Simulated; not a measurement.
# Se8Ga2Bi4Cu2, a composed functional +U: a self-consistent calculation at fixed positions

Program: an electronic-structure code (development build), plane waves with its own PAW datasets. The cell is a slab in vacuum. It was generated, and needn't be a real material.

## Input

Lengths are in Å, energies in eV and positions fractional. Keys for the starting density, mixing and convergence are left out.

```yaml
crystal:
  lattice:
    - [7.21249, 0.0, 0.0]
    - [1.050749, -3.925436, 0.0]
    - [0.0, 0.0, 22.724736]
  atoms:
    - { symbol: Se, position: [0.563674, 0.286449, 0.450325] }
    - { symbol: Se, position: [0.532756, 0.751073, 0.140237] }
    - { symbol: Ga, position: [0.797325, 0.112357, 0.0513] }
    - { symbol: Ga, position: [0.282457, 0.942019, 0.360053] }
    - { symbol: Se, position: [0.083042, 0.06247, 0.535577] }
    - { symbol: Se, position: [0.053711, 0.993607, 0.211609] }
    - { symbol: Se, position: [0.520049, 0.290216, 0.27305] }
    - { symbol: Se, position: [0.605652, 0.792654, 0.593756] }
    - { symbol: Bi, position: [0.328155, 0.458644, 0.560286] }
    - { symbol: Bi, position: [0.789862, 0.649357, 0.246931] }
    - { symbol: Bi, position: [0.796006, 0.702324, 0.492095] }
    - { symbol: Bi, position: [0.314956, 0.398492, 0.177537] }
    - { symbol: Se, position: [0.176135, 0.422002, 0.03816] }
    - { symbol: Se, position: [0.89724, 0.602082, 0.354328] }
    - { symbol: Cu, position: [0.739545, 0.217648, 0.363171], spin: 1.0 }
    - { symbol: Cu, position: [0.317264, 0.874054, 0.057529], spin: 1.0 }
kpoints:
  mp_grid: { grid: [3, 5, 1], shift: [0.5, 0.0, 0.0] }
magnetization:
  spin_polarized: true
scf:
  occupations: { method: fermi_dirac }
hamiltonian:
  pseudopotentials: { kind: paw }
  xc: { exchange: rpw86, correlation: none }
  hubbard:
    projectors: all-electron-ortho-atomic
    sites: [{ species: Cu, l: d, u_eff: 3.96 }]
basis:
  ecutwfc: 420
```

## Result

- Free energy: -113804.3813 eV per cell, -7112.7738 eV per atom (its zero depends on the PAW datasets)
- Energy extrapolated to zero smearing: -113804.3398 eV per cell
- Valence electrons: 252
- k-points at the start of the run: 8
- Spin: collinear, with every site's spin moment under 0.01 μB

Electrons near each atom are the smooth valence density's integral over a sphere (radii in Å: Se 1.40, Ga 1.40, Bi 1.40, Cu 1.40). The spheres may overlap, only waves up to 11 Å⁻¹ are summed, and the values aren't ionic charges.

| Atom | Electrons |
|---|---|
| Se 1 | 15.11 |
| Se 2 | 15.20 |
| Ga 3 | 11.43 |
| Ga 4 | 11.49 |
| Se 5 | 15.07 |
| Se 6 | 15.09 |
| Se 7 | 15.20 |
| Se 8 | 14.98 |
| Bi 9 | 12.72 |
| Bi 10 | 12.83 |
| Bi 11 | 12.77 |
| Bi 12 | 12.86 |
| Se 13 | 15.02 |
| Se 14 | 15.32 |
| Cu 15 | 18.92 |
| Cu 16 | 18.68 |

Long-wave Fourier components of the smooth valence density, as its integral over the cell times exp(-iG·r), in electrons:

| h k l | d, Å | Re | Im |
|---|---|---|---|
| 0 0 1 | 22.725 | -38.8 | -110 |
| 0 0 2 | 11.362 | 31.1 | -31.3 |
| 0 0 3 | 7.575 | -0.46 | -1.52 |
| 1 0 0 | 6.967 | -20.9 | 5.96 |
| 1 0 1 | 6.661 | 14.7 | -34.2 |
| 1 0 -1 | 6.661 | -6.50 | -44.0 |
| 1 0 2 | 5.939 | -39.1 | 0.99 |
| 1 0 -2 | 5.939 | 39.8 | -31.5 |
| 0 0 4 | 5.681 | 5.49 | -51.6 |
| 1 0 3 | 5.128 | 6.52 | 14.5 |
| 1 0 -3 | 5.128 | 8.19 | 6.06 |
| 0 0 5 | 4.545 | 21.2 | 2.45 |
| 1 0 4 | 4.403 | 8.92 | -12.7 |
| 1 0 -4 | 4.403 | 35.8 | -4.80 |

This state isn't known to be the ground state.
